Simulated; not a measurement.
# Tm4Sn4, PBE: a self-consistent calculation at fixed positions

Program: an electronic-structure code (development build), plane waves with its own PAW datasets. The cell is a known structure type with other elements put in, at an estimated volume. It was generated, and needn't be a real material.

## Input

Lengths are in Å, energies in eV and positions fractional. Keys for the starting density, mixing and convergence are left out.

```yaml
crystal:
  lattice:
    - [6.08320131, 0.0, 0.0]
    - [0.0, 8.13847646, 0.0]
    - [0.0, 0.0, 4.28612639]
  atoms:
    - { symbol: Tm, position: [0.13, 0.18, 0.25], spin: 2.0 }
    - { symbol: Tm, position: [0.87, 0.82, 0.75], spin: 2.0 }
    - { symbol: Tm, position: [0.63, 0.32, 0.75], spin: 2.0 }
    - { symbol: Tm, position: [0.37, 0.68, 0.25], spin: 2.0 }
    - { symbol: Sn, position: [0.61, 0.03, 0.25] }
    - { symbol: Sn, position: [0.39, 0.97, 0.75] }
    - { symbol: Sn, position: [0.11, 0.47, 0.75] }
    - { symbol: Sn, position: [0.89, 0.53, 0.25] }
kpoints:
  mp_grid: { grid: [3, 3, 4], shift: [0.0, 0.5, 0.5] }
magnetization:
  spin_polarized: true
scf:
  occupations: { method: gaussian, width: 0.2681 }
hamiltonian:
  pseudopotentials: { kind: paw }
  xc: pbe
basis:
  ecutwfc: 420
```

## Result

- Free energy: -75746.3860 eV per cell, -9468.2982 eV per atom (its zero depends on the PAW datasets)
- Energy extrapolated to zero smearing: -75745.8858 eV per cell
- Valence electrons: 148
- k-points at the start of the run: 8
- Spin: collinear
- Total spin moment of the cell: about 5.0 μB

Electrons near each atom are the smooth valence density's integral over a sphere (radii in Å: Tm 1.40, Sn 1.40). The spheres may overlap, only waves up to 11 Å⁻¹ are summed, and the values aren't ionic charges. The spin moments are the program's own, from other spheres that don't overlap.

| Atom | Electrons | Spin moment, μB |
|---|---|---|
| Tm 1 | 20.84 | 1.29 |
| Tm 2 | 20.84 | 1.29 |
| Tm 3 | 20.84 | 1.29 |
| Tm 4 | 20.84 | 1.29 |
| Sn 5 | 12.63 | -0.01 |
| Sn 6 | 12.63 | -0.01 |
| Sn 7 | 12.63 | -0.01 |
| Sn 8 | 12.63 | -0.01 |

Long-wave Fourier components of the smooth valence density, as its integral over the cell times exp(-iG·r), in electrons:

| h k l | d, Å | Re | Im |
|---|---|---|---|
| 1 1 0 | 4.872 | -11.1 | 0.00 |
| 1 -1 0 | 4.872 | -11.1 | 0.00 |
| 0 2 0 | 4.069 | -8.78 | 0.00 |
| 1 0 1 | 3.504 | -26.0 | 0.00 |
| 1 0 -1 | 3.504 | 26.0 | 0.00 |
| 1 2 0 | 3.382 | -29.4 | 0.00 |
| 1 -2 0 | 3.382 | 29.4 | 0.00 |
| 1 1 1 | 3.218 | -35.4 | 0.00 |
| 1 1 -1 | 3.218 | 35.4 | 0.00 |
| 1 -1 1 | 3.218 | 35.4 | 0.00 |
| 1 -1 -1 | 3.218 | -35.4 | 0.00 |
| 2 0 0 | 3.042 | 2.02 | 0.00 |
| 0 2 1 | 2.951 | -59.9 | 0.00 |
| 0 2 -1 | 2.951 | 59.9 | 0.00 |

This state isn't known to be the ground state. An open f shell has many self-consistent states, and a run often ends in a higher one.
